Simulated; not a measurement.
# Si2Pt2Th, a composed functional: a self-consistent calculation at fixed positions

Program: an electronic-structure code (development build), plane waves with its own PAW datasets. The cell is strained, with displaced atoms. It was generated, and needn't be a real material.

## Input

Lengths are in Å, energies in eV and positions fractional. Keys for the starting density, mixing and convergence are left out.

```yaml
crystal:
  lattice:
    - [0.000637, 4.263381, 0.01129]
    - [4.286592, 0.000637, 0.01078]
    - [2.13122, 2.119029, -4.933223]
  atoms:
    - { symbol: Si, position: [0.373329, 0.381582, 0.258421] }
    - { symbol: Si, position: [0.618355, 0.611355, 0.766729] }
    - { symbol: Pt, position: [0.747361, 0.254255, 0.503689] }
    - { symbol: Pt, position: [0.238369, 0.736791, 0.515618] }
    - { symbol: Th, position: [0.01409, 0.000471, 0.999055] }
kpoints:
  mp_grid: { grid: [3, 3, 2], shift: [0, 0, 0] }
magnetization:
  spin_polarized: false
scf:
  occupations: { method: fermi_dirac }
hamiltonian:
  pseudopotentials: { kind: paw }
  xc:
    exchange: hjs_pbesol
    correlation: pbesol
    exx: { coeff: 0.25, omega: 0.224 }
basis:
  ecutwfc: 420
```

## Result

The hybrid ran on the mesh above. Its free energy and density were then corrected to a 5×5×4 mesh, by adding the change that a PBEsol run showed between the two meshes.

- Free energy: -39205.4686 eV per cell, -7841.0937 eV per atom (its zero depends on the PAW datasets)
- Valence electrons: 56
- k-points at the start of the run: 10
- Spin: not polarised

Electrons near each atom are the smooth valence density's integral over a sphere (radii in Å: Si 1.40, Pt 1.40, Th 1.40). The spheres may overlap, only waves up to 11 Å⁻¹ are summed, and the values aren't ionic charges.

| Atom | Electrons |
|---|---|
| Si 1 | 3.76 |
| Si 2 | 3.74 |
| Pt 3 | 17.27 |
| Pt 4 | 17.28 |
| Th 5 | 8.43 |

Long-wave Fourier components of the smooth valence density, as its integral over the cell times exp(-iG·r), in electrons:

| h k l | d, Å | Re | Im |
|---|---|---|---|
| 0 0 1 | 4.944 | -21.8 | 1.83 |
| 0 1 0 | 3.940 | 1.55 | -0.12 |
| 0 1 1 | 3.926 | 3.74 | 0.15 |
| 1 0 0 | 3.922 | 3.86 | -0.57 |
| 1 0 1 | 3.908 | 3.36 | -0.35 |
| 1 1 1 | 3.023 | -16.1 | -0.67 |
| 1 -1 0 | 3.022 | -16.1 | -0.69 |
| 0 1 -1 | 2.619 | 5.21 | 0.21 |
| 1 0 -1 | 2.614 | 2.24 | -0.30 |
| 0 1 2 | 2.607 | 3.89 | -0.13 |
| 1 0 2 | 2.601 | 2.53 | -0.24 |
| 1 1 0 | 2.588 | 21.2 | 1.13 |
| 1 -1 -1 | 2.579 | 21.0 | 1.20 |
| 1 -1 1 | 2.579 | 21.1 | -1.02 |

This state isn't known to be the ground state.
